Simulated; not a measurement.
# V2Mg2O6, PBE +U: a self-consistent calculation at fixed positions

Program: an electronic-structure code (development build), plane waves with its own PAW datasets. The cell matches entry 1527260 of the Crystallography Open Database, at 1.004 times its volume per atom. It carries a charge of -1 e.

## Input

Lengths are in Å, energies in eV and positions fractional. Keys for the starting density, mixing and convergence are left out.

```yaml
crystal:
  lattice:
    - [2.64946165, 5.01650101, 0.0]
    - [2.64946165, -5.01650101, 0.0]
    - [0.0, 0.0, -5.24684544]
  atoms:
    - { symbol: V, position: [0.3263, 0.6737, 0.0] }
    - { symbol: V, position: [0.6737, 0.3263, 0.0] }
    - { symbol: Mg, position: [0.1887, 0.8113, 0.5] }
    - { symbol: Mg, position: [0.8113, 0.1887, 0.5] }
    - { symbol: O, position: [0.5, 0.0, 0.752] }
    - { symbol: O, position: [0.0, 0.5, 0.248] }
    - { symbol: O, position: [0.5, 0.0, 0.248] }
    - { symbol: O, position: [0.0, 0.5, 0.752] }
    - { symbol: O, position: [0.0, 0.0, 0.5] }
    - { symbol: O, position: [0.5, 0.5, 0.0] }
kpoints:
  mp_grid: { grid: [4, 4, 4], shift: [0.0, 0.0, 0.5] }
magnetization:
  spin_polarized: true
scf:
  occupations: { method: fermi_dirac }
hamiltonian:
  pseudopotentials: { kind: paw }
  xc: pbe
  hubbard:
    projectors: all-electron-ortho-atomic
    sites: [{ species: V, l: d, u: 2.84, j: 0.43 }]
total_charge: -1
basis:
  ecutwfc: 420
```

## Result

- Free energy: -13074.3866 eV per cell, -1307.4387 eV per atom (its zero depends on the PAW datasets)
- Energy extrapolated to zero smearing: -13074.3477 eV per cell
- Valence electrons: 83
- k-points at the start of the run: 14
- Spin: collinear
- Total spin moment of the cell: about 3.1 μB

Electrons near each atom are the smooth valence density's integral over a sphere (radii in Å: V 1.40, Mg 1.40, O 0.95). The spheres may overlap, only waves up to 11 Å⁻¹ are summed, and the values aren't ionic charges. The spin moments are the program's own, from other spheres that don't overlap.

| Atom | Electrons | Spin moment, μB |
|---|---|---|
| V 1 | 13.12 | 1.13 |
| V 2 | 13.12 | 1.13 |
| Mg 3 | 10.33 | 0.00 |
| Mg 4 | 10.33 | 0.00 |
| O 5 | 5.80 | -0.01 |
| O 6 | 5.80 | -0.01 |
| O 7 | 5.80 | -0.01 |
| O 8 | 5.80 | -0.01 |
| O 9 | 5.67 | -0.03 |
| O 10 | 5.82 | -0.15 |

Long-wave Fourier components of the smooth valence density, as the integral over the cell of the density times exp(-iG·r), in electrons:

| h k l | d, Å | Re | Im |
|---|---|---|---|
| 0 0 1 | 5.247 | 4.34 | 0.00 |
| 1 -1 0 | 5.016 | -35.2 | 0.00 |
| 0 1 0 | 4.686 | -2.96 | 0.00 |
| 1 0 0 | 4.686 | -2.96 | 0.00 |
| 1 -1 1 | 3.626 | -0.11 | 0.00 |
| 1 -1 -1 | 3.626 | -0.11 | 0.00 |
| 0 1 1 | 3.495 | -24.0 | 0.00 |
| 0 1 -1 | 3.495 | -24.0 | 0.00 |
| 1 0 1 | 3.495 | -24.0 | 0.00 |
| 1 0 -1 | 3.495 | -24.0 | 0.00 |
| 1 -2 0 | 2.828 | 3.09 | 0.00 |
| 2 -1 0 | 2.828 | 3.09 | 0.00 |
| 1 1 0 | 2.650 | 20.0 | 0.00 |
| 0 0 2 | 2.623 | 19.8 | 0.00 |

This state isn't known to be the ground state.
